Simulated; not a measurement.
# O6H6Y2, r2SCAN: a self-consistent calculation at fixed positions

Program: an electronic-structure code (development build), plane waves with its own PAW datasets. The cell is a slab in vacuum. It was generated, and needn't be a real material.

## Input

Lengths are in Å, energies in eV and positions fractional. Keys for the starting density, mixing and convergence are left out.

```yaml
crystal:
  lattice:
    - [6.389993, 0.0, 0.0]
    - [-0.007525, -3.554467, 0.0]
    - [0.0, 0.0, 21.35316743]
  atoms:
    - { symbol: O, position: [0.008535, 0.234269, 0.58121857] }
    - { symbol: O, position: [0.652063, 0.729904, 0.60193259] }
    - { symbol: O, position: [0.406552, 0.253893, 0.51986879] }
    - { symbol: O, position: [0.511312, 0.740836, 0.41322669] }
    - { symbol: O, position: [0.872191, 0.262182, 0.39806741] }
    - { symbol: O, position: [0.12861, 0.750862, 0.47818753] }
    - { symbol: H, position: [0.941558, 0.252769, 0.54076277] }
    - { symbol: H, position: [0.764802, 0.725242, 0.56603142] }
    - { symbol: H, position: [0.57368, 0.258113, 0.52683132] }
    - { symbol: H, position: [0.569373, 0.761874, 0.46335313] }
    - { symbol: H, position: [0.774333, 0.258588, 0.4311514] }
    - { symbol: H, position: [0.956902, 0.768034, 0.46875339] }
    - { symbol: "Y", position: [0.253467, 0.251327, 0.4122441] }
    - { symbol: "Y", position: [0.285398, 0.738155, 0.58233016] }
kpoints:
  mp_grid: { grid: [3, 5, 1], shift: [0.5, 0.5, 0.0] }
magnetization:
  spin_polarized: false
scf:
  occupations: { method: fermi_dirac }
  lower_state_search: "off"
hamiltonian:
  pseudopotentials: { kind: paw }
  xc: r2scan
efield:
  axis: 3
  dipole_correction: true
basis:
  ecutwfc: 500
```

## Result

- Free energy: -11231.7801 eV per cell, -802.2700 eV per atom (its zero depends on the PAW datasets)
- Energy extrapolated to zero smearing: -11231.7801 eV per cell
- Valence electrons: 64
- k-points at the start of the run: 8
- Spin: not polarised

Electrons near each atom are the smooth valence density's integral over a sphere (radii in Å: O 0.95, H 0.66, Y 1.40). The spheres may overlap, only waves up to 11 Å⁻¹ are summed, and the values aren't ionic charges.

| Atom | Electrons |
|---|---|
| O 1 | 5.81 |
| O 2 | 5.70 |
| O 3 | 5.79 |
| O 4 | 5.68 |
| O 5 | 5.80 |
| O 6 | 5.75 |
| H 7 | 1.06 |
| H 8 | 0.87 |
| H 9 | 0.81 |
| H 10 | 0.72 |
| H 11 | 1.13 |
| H 12 | 0.74 |
| Y 13 | 8.70 |
| Y 14 | 8.73 |

Long-wave Fourier components of the smooth valence density, as its integral over the cell times exp(-iG·r), in electrons:

| h k l | d, Å | Re | Im |
|---|---|---|---|
| 0 0 1 | 21.353 | -56.0 | -0.58 |
| 0 0 2 | 10.677 | 35.1 | 0.70 |
| 0 0 3 | 7.118 | -9.21 | -0.20 |
| 1 0 0 | 6.390 | -1.86 | -12.2 |
| 1 0 1 | 6.122 | 1.16 | 11.3 |
| 1 0 -1 | 6.122 | 2.14 | 12.3 |
| 1 0 2 | 5.483 | -0.41 | -10.0 |
| 1 0 -2 | 5.483 | -1.81 | -11.3 |
| 0 0 4 | 5.338 | -12.7 | -0.74 |
| 1 0 3 | 4.755 | -0.04 | 8.30 |
| 1 0 -3 | 4.755 | 0.97 | 8.74 |
| 0 0 5 | 4.271 | 24.2 | 1.68 |
| 1 0 4 | 4.097 | 0.07 | -5.76 |
| 1 0 -4 | 4.097 | 0.01 | -5.37 |

This state isn't known to be the ground state.
